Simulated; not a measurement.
# CuCoP2O7, a composed functional +U: a self-consistent calculation at fixed positions

Program: an electronic-structure code (development build), plane waves with its own PAW datasets. The cell is a slab in vacuum. It was generated, and needn't be a real material.

## Input

Lengths are in Å, energies in eV and positions fractional. Keys for the starting density, mixing and convergence are left out.

```yaml
crystal:
  lattice:
    - [5.516755, 0.0, 0.0]
    - [-0.898791, -4.572646, 0.0]
    - [0.0, 0.0, 18.072758]
  atoms:
    - { symbol: Cu, position: [0.026516, 0.838569, 0.130331], spin: 1.0 }
    - { symbol: Co, position: [0.483379, 0.947041, 0.232983], spin: 3.0 }
    - { symbol: P, position: [0.522713, 0.422041, 0.101225], spin: 0.0 }
    - { symbol: P, position: [0.045521, 0.351293, 0.265869], spin: 0.0 }
    - { symbol: O, position: [0.391851, 0.137446, 0.152092], spin: 0.0 }
    - { symbol: O, position: [0.324756, 0.547668, 0.056877], spin: 0.0 }
    - { symbol: O, position: [0.667555, 0.648199, 0.144304], spin: 0.0 }
    - { symbol: O, position: [0.550367, 0.228975, 0.019455], spin: 0.0 }
    - { symbol: O, position: [0.184061, 0.619078, 0.226036], spin: 0.0 }
    - { symbol: O, position: [0.841187, 0.154038, 0.223799], spin: 0.0 }
    - { symbol: O, position: [0.994824, 0.973616, 0.016129], spin: 0.0 }
kpoints:
  mp_grid: { grid: [4, 4, 1], shift: [0.0, 0.5, 0.0] }
magnetization:
  spin_polarized: true
scf:
  occupations: { method: fermi_dirac }
hamiltonian:
  pseudopotentials: { kind: paw }
  xc: { exchange: pbe, correlation: lyp }
  hubbard:
    projectors: all-electron-ortho-atomic
    sites:
      - { species: Co, l: d, u: 3.91, j: 0.71 }
      - { species: Cu, l: d, u: 2.77, j: 0.85 }
basis:
  ecutwfc: 420
```

## Result

- Free energy: -17231.3392 eV per cell, -1566.4854 eV per atom (its zero depends on the PAW datasets)
- Energy extrapolated to zero smearing: -17231.2578 eV per cell
- Valence electrons: 88
- k-points at the start of the run: 8
- Spin: collinear
- Total spin moment of the cell: about 6.0 μB

Electrons near each atom are the smooth valence density's integral over a sphere (radii in Å: Cu 1.40, Co 1.39, P 1.39, O 0.95). The spheres may overlap, only waves up to 11 Å⁻¹ are summed, and the values aren't ionic charges. The spin moments are the program's own, from other spheres that don't overlap.

| Atom | Electrons | Spin moment, μB |
|---|---|---|
| Cu 1 | 18.20 | 0.36 |
| Co 2 | 16.44 | 2.26 |
| P 3 | 8.85 | -0.01 |
| P 4 | 7.00 | 0.00 |
| O 5 | 5.81 | 0.13 |
| O 6 | 5.69 | 0.34 |
| O 7 | 5.99 | 0.04 |
| O 8 | 5.40 | 0.63 |
| O 9 | 5.88 | 0.01 |
| O 10 | 5.86 | 0.00 |
| O 11 | 5.11 | 1.48 |

Long-wave Fourier components of the smooth valence density, as its integral over the cell times exp(-iG·r), in electrons:

| h k l | d, Å | Re | Im |
|---|---|---|---|
| 0 0 1 | 18.073 | 44.6 | -62.6 |
| 0 0 2 | 9.036 | -18.5 | -46.0 |
| 0 0 3 | 6.024 | -20.9 | 1.28 |
| 1 0 0 | 5.413 | -2.11 | -7.17 |
| 1 0 1 | 5.186 | -3.86 | -0.84 |
| 1 0 -1 | 5.186 | 6.76 | -6.03 |
| 1 0 2 | 4.644 | 1.05 | -1.94 |
| 1 0 -2 | 4.644 | 8.71 | 4.33 |
| 0 1 0 | 4.573 | 18.2 | 11.6 |
| 0 0 4 | 4.518 | 6.92 | 7.88 |
| 0 1 1 | 4.433 | 17.6 | -8.37 |
| 0 1 -1 | 4.433 | -4.45 | 21.5 |
| 0 1 2 | 4.080 | 3.56 | -13.0 |
| 0 1 -2 | 4.080 | -24.4 | 1.97 |

This state isn't known to be the ground state.
